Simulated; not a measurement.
# Br3, HSE06: a self-consistent calculation at fixed positions

Program: an electronic-structure code (development build), plane waves with its own PAW datasets. The cell is a known structure type with other elements put in, at an estimated volume. It was generated, and needn't be a real material.

## Input

Lengths are in Å, energies in eV and positions fractional. Keys for the starting density, mixing and convergence are left out.

```yaml
crystal:
  lattice:
    - [4.56054, 0.0, 0.0]
    - [-2.280265, 3.949546, 0.0]
    - [0.0, 0.0, 5.182844]
  atoms:
    - { symbol: Br, position: [0.217, 0.0, 0.16667] }
    - { symbol: Br, position: [0.0, 0.217, 0.83334] }
    - { symbol: Br, position: [0.783, 0.783, 0.5] }
kpoints:
  mp_grid: { grid: [3, 3, 2], shift: [0, 0, 0] }
magnetization:
  spin_polarized: false
scf:
  occupations: { method: methfessel_paxton, width: 0.099 }
hamiltonian:
  pseudopotentials: { kind: paw }
  xc: hse06
basis:
  ecutwfc: 420
```

## Result

The hybrid ran on the mesh above. Its free energy and density were then corrected to a 5×5×4 mesh, by adding the change that a PBE run showed between the two meshes.

- Free energy: -8351.5352 eV per cell, -2783.8451 eV per atom (its zero depends on the PAW datasets)
- Valence electrons: 21
- k-points at the start of the run: 6
- Spin: not polarised

Electrons near each atom are the smooth valence density's integral over a sphere (radii in Å: Br 1.40). The spheres may overlap, only waves up to 11 Å⁻¹ are summed, and the values aren't ionic charges.

| Atom | Electrons |
|---|---|
| Br 1 | 6.06 |
| Br 2 | 6.06 |
| Br 3 | 6.06 |

Long-wave Fourier components of the smooth valence density, as its integral over the cell times exp(-iG·r), in electrons:

| h k l | d, Å | Re | Im |
|---|---|---|---|
| 0 1 0 | 3.950 | 5.77 | 0.00 |
| 1 0 0 | 3.950 | 5.77 | 0.00 |
| 1 -1 0 | 3.950 | 5.77 | 0.00 |
| 0 1 1 | 3.141 | 3.75 | -6.49 |
| 0 1 -1 | 3.141 | -1.28 | -2.21 |
| 1 0 1 | 3.141 | -1.28 | -2.21 |
| 1 0 -1 | 3.141 | 3.75 | -6.49 |
| 1 -1 1 | 3.141 | -7.50 | 0.00 |
| 1 -1 -1 | 3.141 | 2.55 | 0.00 |
| 1 1 0 | 2.280 | -0.60 | -1.95 |
| 2 -1 0 | 2.280 | -0.60 | 1.95 |
| 1 -2 0 | 2.280 | -0.60 | -1.95 |
| 0 1 2 | 2.167 | 0.67 | 1.16 |
| 0 1 -2 | 2.167 | -1.48 | 2.55 |

This state isn't known to be the ground state.
